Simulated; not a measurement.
# Se6Tl6B2, r2SCAN: a self-consistent calculation at fixed positions

Program: an electronic-structure code (development build), plane waves with its own PAW datasets. The cell is strained, with displaced atoms. It was generated, and needn't be a real material.

## Input

Lengths are in Å, energies in eV and positions fractional. Keys for the starting density, mixing and convergence are left out.

```yaml
crystal:
  lattice:
    - [5.412655, 0.051214, 0.036857]
    - [0.093241, 9.8062, 0.111296]
    - [-0.837992, 0.066495, 6.557896]
  atoms:
    - { symbol: Se, position: [0.692954, 0.253098, 0.449658] }
    - { symbol: Se, position: [0.304288, 0.758257, 0.560579] }
    - { symbol: Se, position: [0.223826, 0.070187, 0.161128] }
    - { symbol: Se, position: [0.748384, 0.576187, 0.820869] }
    - { symbol: Se, position: [0.760409, 0.92101, 0.841859] }
    - { symbol: Se, position: [0.244964, 0.415896, 0.165402] }
    - { symbol: Tl, position: [0.724955, 0.549146, 0.32663] }
    - { symbol: Tl, position: [0.244558, 0.045561, 0.66108] }
    - { symbol: Tl, position: [0.25986, 0.454889, 0.678506] }
    - { symbol: Tl, position: [0.740073, 0.942352, 0.354182] }
    - { symbol: Tl, position: [0.815808, 0.259201, 0.973158] }
    - { symbol: Tl, position: [0.174435, 0.749272, 0.012196] }
    - { symbol: B, position: [0.397297, 0.262723, 0.252902] }
    - { symbol: B, position: [0.616546, 0.742283, 0.733934] }
kpoints:
  mp_grid: { grid: [4, 2, 3], shift: [0.0, 0.0, 0.5] }
magnetization:
  spin_polarized: false
scf:
  occupations: { method: gaussian, width: 0.0134 }
  lower_state_search: "off"
hamiltonian:
  pseudopotentials: { kind: paw }
  xc: r2scan
basis:
  ecutwfc: 500
```

## Result

- Free energy: -101937.3400 eV per cell, -7281.2386 eV per atom (its zero depends on the PAW datasets)
- Energy extrapolated to zero smearing: -101937.3400 eV per cell
- Valence electrons: 180
- k-points at the start of the run: 14
- Spin: not polarised

Electrons near each atom are the smooth valence density's integral over a sphere (radii in Å: Se 1.40, Tl 1.40, B 1.15). The spheres may overlap, only waves up to 11 Å⁻¹ are summed, and the values aren't ionic charges.

| Atom | Electrons |
|---|---|
| Se 1 | 15.19 |
| Se 2 | 15.23 |
| Se 3 | 15.04 |
| Se 4 | 15.36 |
| Se 5 | 15.14 |
| Se 6 | 15.42 |
| Tl 7 | 11.21 |
| Tl 8 | 11.23 |
| Tl 9 | 11.22 |
| Tl 10 | 11.20 |
| Tl 11 | 11.21 |
| Tl 12 | 11.23 |
| B 13 | 3.17 |
| B 14 | 3.17 |

Long-wave Fourier components of the smooth valence density, as its integral over the cell times exp(-iG·r), in electrons:

| h k l | d, Å | Re | Im |
|---|---|---|---|
| 0 1 0 | 9.803 | -0.26 | 1.25 |
| 0 0 1 | 6.562 | 1.05 | 3.08 |
| 0 1 1 | 5.511 | -24.8 | -1.29 |
| 0 1 -1 | 5.397 | 22.0 | -0.54 |
| 1 0 0 | 5.373 | -3.30 | 0.33 |
| 0 2 0 | 4.902 | 11.7 | 5.49 |
| 1 1 0 | 4.755 | 7.43 | -2.53 |
| 1 -1 0 | 4.669 | 0.87 | -1.45 |
| 1 0 -1 | 4.426 | 29.1 | -1.98 |
| 1 1 -1 | 4.038 | -17.1 | 0.30 |
| 1 -1 -1 | 4.030 | 18.4 | 2.94 |
| 0 2 1 | 3.970 | 7.97 | 0.28 |
| 1 0 1 | 3.932 | 8.63 | -1.66 |
| 0 2 -1 | 3.885 | 5.07 | 0.23 |

This state isn't known to be the ground state.
